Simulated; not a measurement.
# Hg2Ag2Si2O8, PBE: a self-consistent calculation at fixed positions

Program: an electronic-structure code (development build), plane waves with its own PAW datasets. The cell is a known structure type with other elements put in, at an estimated volume. It was generated, and needn't be a real material.

## Input

Lengths are in Å, energies in eV and positions fractional. Keys for the starting density, mixing and convergence are left out.

```yaml
crystal:
  lattice:
    - [0.0, 5.689925, 0.0]
    - [5.074631, -2.844963, 0.0]
    - [0.578141, 0.0, -7.24738]
  atoms:
    - { symbol: Hg, position: [0.0005, 0.0, 0.5] }
    - { symbol: Hg, position: [0.9999, 0.0, 0.0] }
    - { symbol: Ag, position: [0.63863, 0.27806, 0.24478] }
    - { symbol: Ag, position: [0.36057, 0.72194, 0.75522] }
    - { symbol: Si, position: [0.68256, 0.37192, 0.7516] }
    - { symbol: Si, position: [0.31064, 0.62808, 0.2484] }
    - { symbol: O, position: [0.341, 0.282, 0.7685] }
    - { symbol: O, position: [0.059, 0.718, 0.2315] }
    - { symbol: O, position: [0.9223, 0.735, 0.738] }
    - { symbol: O, position: [0.1873, 0.265, 0.262] }
    - { symbol: O, position: [0.4965, 0.751, 0.4481] }
    - { symbol: O, position: [0.7455, 0.249, 0.5519] }
    - { symbol: O, position: [0.7728, 0.2396, 0.949] }
    - { symbol: O, position: [0.5332, 0.7604, 0.051] }
kpoints:
  mp_grid: { grid: [4, 4, 3], shift: [0.0, 0.0, 0.0] }
magnetization:
  spin_polarized: false
scf:
  occupations: { method: fermi_dirac }
  lower_state_search: "off"
hamiltonian:
  pseudopotentials: { kind: paw }
  xc: pbe
basis:
  ecutwfc: 420
```

## Result

- Free energy: -48612.5637 eV per cell, -3472.3260 eV per atom (its zero depends on the PAW datasets)
- Energy extrapolated to zero smearing: -48612.4006 eV per cell
- Valence electrons: 134
- k-points at the start of the run: 17
- Spin: not polarised

Electrons near each atom are the smooth valence density's integral over a sphere (radii in Å: Hg 1.40, Ag 1.40, Si 1.40, O 0.95). The spheres may overlap, only waves up to 11 Å⁻¹ are summed, and the values aren't ionic charges.

| Atom | Electrons |
|---|---|
| Hg 1 | 18.47 |
| Hg 2 | 18.36 |
| Ag 3 | 17.74 |
| Ag 4 | 17.74 |
| Si 5 | 4.94 |
| Si 6 | 4.94 |
| O 7 | 5.60 |
| O 8 | 5.60 |
| O 9 | 5.60 |
| O 10 | 5.60 |
| O 11 | 5.58 |
| O 12 | 5.58 |
| O 13 | 5.60 |
| O 14 | 5.60 |

Long-wave Fourier components of the smooth valence density, as its integral over the cell times exp(-iG·r), in electrons:

| h k l | d, Å | Re | Im |
|---|---|---|---|
| 0 0 1 | 7.247 | 1.67 | 0.00 |
| 0 1 0 | 5.059 | 21.8 | 0.00 |
| 1 0 0 | 4.959 | 9.34 | 2.68 |
| 1 -1 0 | 4.959 | 9.34 | 2.68 |
| 0 1 1 | 4.312 | -20.6 | 0.00 |
| 1 0 1 | 4.169 | 12.2 | -0.99 |
| 1 -1 -1 | 4.169 | 12.2 | -0.99 |
| 1 0 -1 | 4.021 | -12.0 | 2.15 |
| 1 -1 1 | 4.021 | -12.0 | 2.15 |
| 0 1 -1 | 4.001 | 20.5 | 0.00 |
| 0 0 2 | 3.624 | -6.05 | 0.00 |
| 0 1 2 | 3.063 | 35.8 | 0.00 |
| 1 0 2 | 2.982 | 31.0 | 13.4 |
| 1 -1 -2 | 2.982 | 31.0 | 13.4 |

This state isn't known to be the ground state.
